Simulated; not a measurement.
# Cr2F8Sr2, r2SCAN: a self-consistent calculation at fixed positions

Program: an electronic-structure code (development build), plane waves with its own PAW datasets. The cell is strained, with displaced atoms. It was generated, and needn't be a real material.

## Input

Lengths are in Å, energies in eV and positions fractional. Keys for the starting density, mixing and convergence are left out.

```yaml
crystal:
  lattice:
    - [-0.100556, 5.578826, -0.014718]
    - [5.864676, -0.100556, 0.041503]
    - [2.842115, 2.7533, -5.484912]
  atoms:
    - { symbol: Cr, position: [0.497383, 0.989806, 0.99532] }
    - { symbol: Cr, position: [0.004947, 0.50294, 0.9758] }
    - { symbol: F, position: [0.81323, 0.322994, 0.736498] }
    - { symbol: F, position: [0.259692, 0.46208, 0.749404] }
    - { symbol: F, position: [0.456731, 0.930068, 0.73995] }
    - { symbol: F, position: [0.922925, 0.799933, 0.76663] }
    - { symbol: F, position: [0.695913, 0.576829, 0.254239] }
    - { symbol: F, position: [0.192455, 0.705269, 0.250378] }
    - { symbol: F, position: [0.070943, 0.200156, 0.25136] }
    - { symbol: F, position: [0.53958, 0.062564, 0.238526] }
    - { symbol: Sr, position: [0.236686, 0.232361, 0.513398] }
    - { symbol: Sr, position: [0.769538, 0.752934, 0.487016] }
kpoints:
  mp_grid: { grid: [4, 4, 4], shift: [0.0, 0.5, 0.5] }
magnetization:
  spin_polarized: false
scf:
  occupations: { method: fermi_dirac }
  lower_state_search: "off"
hamiltonian:
  pseudopotentials: { kind: paw }
  xc: r2scan
basis:
  ecutwfc: 500
```

## Result

- Free energy: -20364.1193 eV per cell, -1697.0099 eV per atom (its zero depends on the PAW datasets)
- Energy extrapolated to zero smearing: -20364.0571 eV per cell
- Valence electrons: 104
- k-points at the start of the run: 32
- Spin: not polarised

Electrons near each atom are the smooth valence density's integral over a sphere (radii in Å: Cr 1.40, F 0.96, Sr 1.40). The spheres may overlap, only waves up to 11 Å⁻¹ are summed, and the values aren't ionic charges.

| Atom | Electrons |
|---|---|
| Cr 1 | 13.34 |
| Cr 2 | 13.67 |
| F 3 | 6.74 |
| F 4 | 6.82 |
| F 5 | 6.75 |
| F 6 | 6.77 |
| F 7 | 6.73 |
| F 8 | 6.76 |
| F 9 | 6.74 |
| F 10 | 6.75 |
| Sr 11 | 8.03 |
| Sr 12 | 8.07 |

Long-wave Fourier components of the smooth valence density, as its integral over the cell times exp(-iG·r), in electrons:

| h k l | d, Å | Re | Im |
|---|---|---|---|
| 0 0 1 | 5.498 | 8.93 | 2.05 |
| 0 1 0 | 5.203 | 0.06 | 3.22 |
| 0 1 1 | 5.142 | 0.03 | -1.45 |
| 1 0 1 | 4.983 | -1.98 | 2.67 |
| 1 0 0 | 4.964 | 2.76 | -0.89 |
| 1 -1 0 | 4.113 | -18.9 | 0.95 |
| 1 1 1 | 3.971 | -18.0 | -1.29 |
| 1 -1 1 | 3.315 | -32.4 | -3.40 |
| 1 -1 -1 | 3.272 | -25.7 | 4.96 |
| 1 1 0 | 3.229 | -33.5 | -1.91 |
| 1 1 2 | 3.210 | -26.4 | -2.30 |
| 0 1 -1 | 3.128 | 0.13 | 4.06 |
| 0 1 2 | 3.088 | -1.86 | -4.26 |
| 1 0 2 | 3.070 | -1.93 | 4.45 |

This state isn't known to be the ground state.
